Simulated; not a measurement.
# GaHSnBa, a composed functional: a self-consistent calculation at fixed positions

Program: an electronic-structure code (development build), plane waves with its own PAW datasets. The cell is strained, with displaced atoms. It was generated, and needn't be a real material.

## Input

Lengths are in Å, energies in eV and positions fractional. Keys for the starting density, mixing and convergence are left out.

```yaml
crystal:
  lattice:
    - [4.619746, 0.106583, -0.055464]
    - [-2.217569, 4.043603, 0.031736]
    - [-0.065542, 0.005464, 5.356402]
  atoms:
    - { symbol: Ga, position: [0.653174, 0.313604, 0.565679] }
    - { symbol: H, position: [0.678575, 0.357072, 0.893607] }
    - { symbol: Sn, position: [0.336518, 0.6711, 0.474958] }
    - { symbol: Ba, position: [0.974832, 0.991176, 0.99225] }
kpoints:
  mp_grid: { grid: [3, 3, 2], shift: [0, 0, 0] }
magnetization:
  spin_polarized: false
scf:
  occupations: { method: fermi_dirac, width: 0.0396 }
hamiltonian:
  pseudopotentials: { kind: paw }
  xc: { preset: r2scan0, exx: 0.279 }
basis:
  ecutwfc: 500
```

## Result

The hybrid ran on the mesh above. Its free energy and density were then corrected to a 5×5×4 mesh, by adding the change that an r2SCAN run showed between the two meshes.

- Free energy: -15810.5411 eV per cell, -3952.6353 eV per atom (its zero depends on the PAW datasets)
- Valence electrons: 38
- k-points at the start of the run: 10
- Spin: not polarised

Electrons near each atom are the smooth valence density's integral over a sphere (radii in Å: Ga 1.40, H 0.66, Sn 1.40, Ba 1.40). The spheres may overlap, only waves up to 11 Å⁻¹ are summed, and the values aren't ionic charges.

| Atom | Electrons |
|---|---|
| Ga 1 | 12.01 |
| H 2 | 0.67 |
| Sn 3 | 12.33 |
| Ba 4 | 7.32 |

Long-wave Fourier components of the smooth valence density, as its integral over the cell times exp(-iG·r), in electrons:

| h k l | d, Å | Re | Im |
|---|---|---|---|
| 0 0 1 | 5.355 | -14.3 | 3.62 |
| 1 0 0 | 4.101 | -6.49 | 1.38 |
| 0 1 0 | 4.094 | -4.30 | -0.94 |
| 1 -1 0 | 3.944 | -5.99 | -0.28 |
| 1 0 -1 | 3.288 | 18.0 | 2.94 |
| 0 1 1 | 3.257 | 16.1 | -0.79 |
| 0 1 -1 | 3.248 | 5.84 | 1.06 |
| 1 0 1 | 3.225 | 8.10 | -0.05 |
| 1 -1 -1 | 3.210 | 7.63 | 1.09 |
| 1 -1 1 | 3.143 | 16.9 | -1.50 |
| 0 0 2 | 2.678 | 15.4 | -3.08 |
| 1 1 0 | 2.397 | 16.8 | 1.61 |
| 2 -1 0 | 2.308 | 16.1 | 0.72 |
| 1 -2 0 | 2.304 | 16.1 | -0.81 |

This state isn't known to be the ground state.
